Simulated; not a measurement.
# BiHo, PBEsol: a self-consistent calculation at fixed positions

Program: an electronic-structure code (development build), plane waves with its own PAW datasets. The cell is a known structure type with other elements put in, at an estimated volume. It was generated, and needn't be a real material.

## Input

Lengths are in Å, energies in eV and positions fractional. Keys for the starting density, mixing and convergence are left out.

```yaml
crystal:
  lattice:
    - [0.0, 3.130868, 3.130868]
    - [3.130868, 0.0, 3.130868]
    - [3.130868, 3.130868, 0.0]
  atoms:
    - { symbol: Bi, position: [0.0, 0.0, 0.0] }
    - { symbol: Ho, position: [0.5, 0.5, 0.5] }
kpoints:
  mp_grid: { grid: [5, 5, 5], shift: [0.0, 0.0, 0.0] }
magnetization:
  spin_polarized: false
scf:
  occupations: { method: cold, width: 0.0121 }
  lower_state_search: "off"
hamiltonian:
  pseudopotentials: { kind: paw }
  xc: pbesol
basis:
  ecutwfc: 420
```

## Result

- Free energy: -23448.9437 eV per cell, -11724.4718 eV per atom (its zero depends on the PAW datasets)
- Energy extrapolated to zero smearing: -23448.9446 eV per cell
- Valence electrons: 36
- k-points at the start of the run: 10
- Spin: not polarised

Electrons near each atom are the smooth valence density's integral over a sphere (radii in Å: Bi 1.40, Ho 1.40). The spheres may overlap, only waves up to 11 Å⁻¹ are summed, and the values aren't ionic charges.

| Atom | Electrons |
|---|---|
| Bi 1 | 13.07 |
| Ho 2 | 18.95 |

Long-wave Fourier components of the smooth valence density, as its integral over the cell times exp(-iG·r), in electrons:

| h k l | d, Å | Re | Im |
|---|---|---|---|
| 0 0 1 | 3.615 | -5.67 | 0.00 |
| 0 1 0 | 3.615 | -5.67 | 0.00 |
| 1 0 0 | 3.615 | -5.67 | 0.00 |
| 1 1 1 | 3.615 | -5.67 | 0.00 |
| 0 1 1 | 3.131 | 22.2 | 0.00 |
| 1 0 1 | 3.131 | 22.2 | 0.00 |
| 1 1 0 | 3.131 | 22.2 | 0.00 |
| 1 2 1 | 2.214 | 15.7 | 0.00 |
| 2 1 1 | 2.214 | 15.7 | 0.00 |
| 0 1 -1 | 2.214 | 15.7 | 0.00 |
| 1 0 -1 | 2.214 | 15.7 | 0.00 |
| 1 1 2 | 2.214 | 15.7 | 0.00 |
| 1 -1 0 | 2.214 | 15.7 | 0.00 |
| 0 1 2 | 1.888 | -4.98 | 0.00 |

This state isn't known to be the ground state.
